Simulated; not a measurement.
# Pb2CdTe4, a composed functional: a self-consistent calculation at fixed positions

Program: an electronic-structure code (development build), plane waves with its own PAW datasets. The cell is a known structure type with other elements put in, then strained and with its atoms displaced. It was generated, and needn't be a real material.

## Input

Lengths are in Å, energies in eV and positions fractional. Keys for the starting density, mixing and convergence are left out.

```yaml
crystal:
  lattice:
    - [-0.017095, 6.3167, 0.0528]
    - [6.385885, -0.017095, 0.014284]
    - [3.170113, 3.097011, -6.300499]
  atoms:
    - { symbol: Pb, position: [0.741719, 0.234265, 0.514928] }
    - { symbol: Cd, position: [0.992942, 0.011366, 0.993452] }
    - { symbol: Te, position: [0.354416, 0.405909, 0.730569] }
    - { symbol: Te, position: [0.576171, 0.096843, 0.231948] }
    - { symbol: Te, position: [0.916764, 0.860833, 0.740047] }
    - { symbol: Te, position: [0.089138, 0.677988, 0.27014] }
    - { symbol: Pb, position: [0.506584, 0.541116, 0.975444] }
kpoints:
  mp_grid: { grid: [3, 3, 3], shift: [0.5, 0.0, 0.5] }
magnetization:
  spin_polarized: false
scf:
  occupations: { method: fermi_dirac }
  lower_state_search: "off"
hamiltonian:
  pseudopotentials: { kind: paw }
  xc: { exchange: r2scan, correlation: pbesol }
basis:
  ecutwfc: 500
```

## Result

- Free energy: -60165.9153 eV per cell, -8595.1308 eV per atom (its zero depends on the PAW datasets)
- Energy extrapolated to zero smearing: -60165.8323 eV per cell
- Valence electrons: 112
- k-points at the start of the run: 14
- Spin: not polarised

Electrons near each atom are the smooth valence density's integral over a sphere (radii in Å: Pb 1.40, Cd 1.40, Te 1.40). The spheres may overlap, only waves up to 11 Å⁻¹ are summed, and the values aren't ionic charges.

| Atom | Electrons |
|---|---|
| Pb 1 | 11.99 |
| Cd 2 | 18.86 |
| Te 3 | 14.16 |
| Te 4 | 14.11 |
| Te 5 | 14.22 |
| Te 6 | 14.14 |
| Pb 7 | 12.04 |

Long-wave Fourier components of the smooth valence density, as its integral over the cell times exp(-iG·r), in electrons:

| h k l | d, Å | Re | Im |
|---|---|---|---|
| 0 0 1 | 6.333 | 15.1 | 3.63 |
| 0 1 0 | 5.713 | 10.3 | -2.35 |
| 0 1 1 | 5.692 | 10.6 | 2.12 |
| 1 0 0 | 5.690 | 8.56 | 7.60 |
| 1 0 1 | 5.615 | 6.21 | -4.47 |
| 1 -1 0 | 4.503 | 16.5 | -3.92 |
| 1 1 1 | 4.478 | 13.8 | 2.89 |
| 1 -1 -1 | 3.685 | 37.9 | -38.4 |
| 1 1 0 | 3.683 | 31.2 | 41.0 |
| 1 -1 1 | 3.655 | 23.1 | 45.4 |
| 1 1 2 | 3.631 | 37.4 | -39.5 |
| 1 0 -1 | 3.538 | 3.27 | -8.02 |
| 0 1 -1 | 3.529 | 6.19 | 14.6 |
| 0 1 2 | 3.515 | -0.93 | -16.3 |

This state isn't known to be the ground state.
